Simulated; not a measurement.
# Pt2Si2La, PBE: a self-consistent calculation at fixed positions

Program: an electronic-structure code (development build), plane waves with its own PAW datasets. The cell is a crystal's, with a point defect. It was generated, and needn't be a real material.

## Input

Lengths are in Å, energies in eV and positions fractional. Keys for the starting density, mixing and convergence are left out.

```yaml
crystal:
  lattice:
    - [-0.000433, 4.19817, -0.000157]
    - [4.197757, -0.000433, 0.000561]
    - [2.098019, 2.099049, -4.814084]
  atoms:
    - { symbol: Pt, position: [0.419993, 0.436402, 0.225957] }
    - { symbol: Si, position: [0.612083, 0.630022, 0.796567] }
    - { symbol: Si, position: [0.752736, 0.196467, 0.480143] }
    - { symbol: Pt, position: [0.213738, 0.708877, 0.52136] }
    - { symbol: La, position: [0.986639, 0.015616, 0.969259] }
kpoints:
  mp_grid: { grid: [5, 5, 4], shift: [0.0, 0.0, 0.0] }
magnetization:
  spin_polarized: false
scf:
  occupations: { method: fermi_dirac }
  lower_state_search: "off"
hamiltonian:
  pseudopotentials: { kind: paw }
  xc: pbe
basis:
  ecutwfc: 420
```

## Result

- Free energy: -32569.5114 eV per cell, -6513.9023 eV per atom (its zero depends on the PAW datasets)
- Energy extrapolated to zero smearing: -32569.4597 eV per cell
- Valence electrons: 55
- k-points at the start of the run: 51
- Spin: not polarised

Electrons near each atom are the smooth valence density's integral over a sphere (radii in Å: Pt 1.40, Si 1.40, La 1.40). The spheres may overlap, only waves up to 11 Å⁻¹ are summed, and the values aren't ionic charges.

| Atom | Electrons |
|---|---|
| Pt 1 | 17.75 |
| Si 2 | 4.40 |
| Si 3 | 3.66 |
| Pt 4 | 17.43 |
| La 5 | 8.40 |

Long-wave Fourier components of the smooth valence density, as its integral over the cell times exp(-iG·r), in electrons:

| h k l | d, Å | Re | Im |
|---|---|---|---|
| 0 0 1 | 4.814 | -6.91 | -9.03 |
| 1 0 1 | 3.848 | -5.04 | 22.2 |
| 0 1 0 | 3.848 | -10.4 | 6.65 |
| 1 0 0 | 3.848 | -4.18 | -15.5 |
| 0 1 1 | 3.848 | -2.03 | -0.45 |
| 1 -1 0 | 2.969 | 3.83 | 2.63 |
| 1 1 1 | 2.968 | 3.14 | -9.13 |
| 0 1 -1 | 2.550 | 8.61 | -17.1 |
| 1 0 2 | 2.550 | 8.47 | -1.21 |
| 1 0 -1 | 2.550 | 2.79 | -0.41 |
| 0 1 2 | 2.549 | 10.2 | 14.8 |
| 1 -1 1 | 2.527 | 14.4 | -8.76 |
| 1 1 0 | 2.527 | 16.9 | 10.9 |
| 1 -1 -1 | 2.527 | 13.1 | 9.17 |

This state isn't known to be the ground state.
